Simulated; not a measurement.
# Li3Co2O4, a composed functional +U: a self-consistent calculation at fixed positions

Program: an electronic-structure code (development build), plane waves with its own PAW datasets. The cell is a known structure type with other elements put in, at an estimated volume. It was generated, and needn't be a real material.

## Input

Lengths are in Å, energies in eV and positions fractional. Keys for the starting density, mixing and convergence are left out.

```yaml
crystal:
  lattice:
    - [0.0, 2.774395, 0.0]
    - [4.966546, -1.387197, 0.0]
    - [-1.440338, 1.387197, -6.335358]
  atoms:
    - { symbol: Li, position: [0.0, 0.5, 0.5] }
    - { symbol: Li, position: [0.362, 0.592, 0.868] }
    - { symbol: Li, position: [0.638, 0.408, 0.132] }
    - { symbol: Co, position: [0.1609, 0.0489, 0.7271], spin: 3.0 }
    - { symbol: Co, position: [0.8391, 0.9511, 0.2729], spin: 3.0 }
    - { symbol: O, position: [0.5671, 0.79, 0.6558] }
    - { symbol: O, position: [0.4329, 0.21, 0.3442] }
    - { symbol: O, position: [0.2564, 0.6917, 0.1789] }
    - { symbol: O, position: [0.7436, 0.3083, 0.8211] }
kpoints:
  mp_grid: { grid: [7, 4, 3], shift: [0.0, 0.5, 0.0] }
magnetization:
  spin_polarized: true
scf:
  occupations: { method: fermi_dirac }
hamiltonian:
  pseudopotentials: { kind: paw }
  xc: { exchange: r2scan, correlation: pbe }
  hubbard:
    projectors: all-electron-ortho-atomic
    sites: [{ species: Co, l: d, u: 2.45, j: 0.56 }]
basis:
  ecutwfc: 500
```

## Result

- Free energy: -13155.0002 eV per cell, -1461.6667 eV per atom (its zero depends on the PAW datasets)
- Energy extrapolated to zero smearing: -13154.9600 eV per cell
- Valence electrons: 67
- k-points at the start of the run: 42
- Spin: collinear
- Total spin moment of the cell: about 5.0 μB

Electrons near each atom are the smooth valence density's integral over a sphere (radii in Å: Li 1.40, Co 1.39, O 0.95). The spheres may overlap, only waves up to 11 Å⁻¹ are summed, and the values aren't ionic charges. The spin moments are the program's own, from other spheres that don't overlap.

| Atom | Electrons | Spin moment, μB |
|---|---|---|
| Li 1 | 3.13 | 0.00 |
| Li 2 | 3.98 | 0.00 |
| Li 3 | 3.98 | 0.00 |
| Co 4 | 17.26 | 2.20 |
| Co 5 | 17.26 | 2.20 |
| O 6 | 5.78 | 0.03 |
| O 7 | 5.78 | 0.03 |
| O 8 | 5.78 | 0.02 |
| O 9 | 5.78 | 0.02 |

Long-wave Fourier components of the smooth valence density, as its integral over the cell times exp(-iG·r), in electrons:

| h k l | d, Å | Re | Im |
|---|---|---|---|
| 0 0 1 | 6.335 | -4.99 | 0.00 |
| 0 1 0 | 4.843 | 20.5 | 0.00 |
| 0 1 -1 | 4.340 | -14.5 | 0.00 |
| 0 1 1 | 3.492 | -0.15 | 0.00 |
| 0 0 2 | 3.168 | -32.3 | 0.00 |
| 0 1 -2 | 2.970 | -33.6 | 0.00 |
| 1 0 0 | 2.643 | 3.82 | 0.00 |
| 1 -1 1 | 2.643 | 3.82 | 0.00 |
| 1 0 1 | 2.578 | 10.1 | 0.00 |
| 1 -1 0 | 2.578 | 10.1 | 0.00 |
| 0 2 -1 | 2.450 | -9.19 | 0.00 |
| 0 2 0 | 2.421 | 8.63 | 0.00 |
| 0 1 2 | 2.417 | -11.7 | 0.00 |
| 1 0 -1 | 2.320 | -11.8 | 0.00 |

This state isn't known to be the ground state.
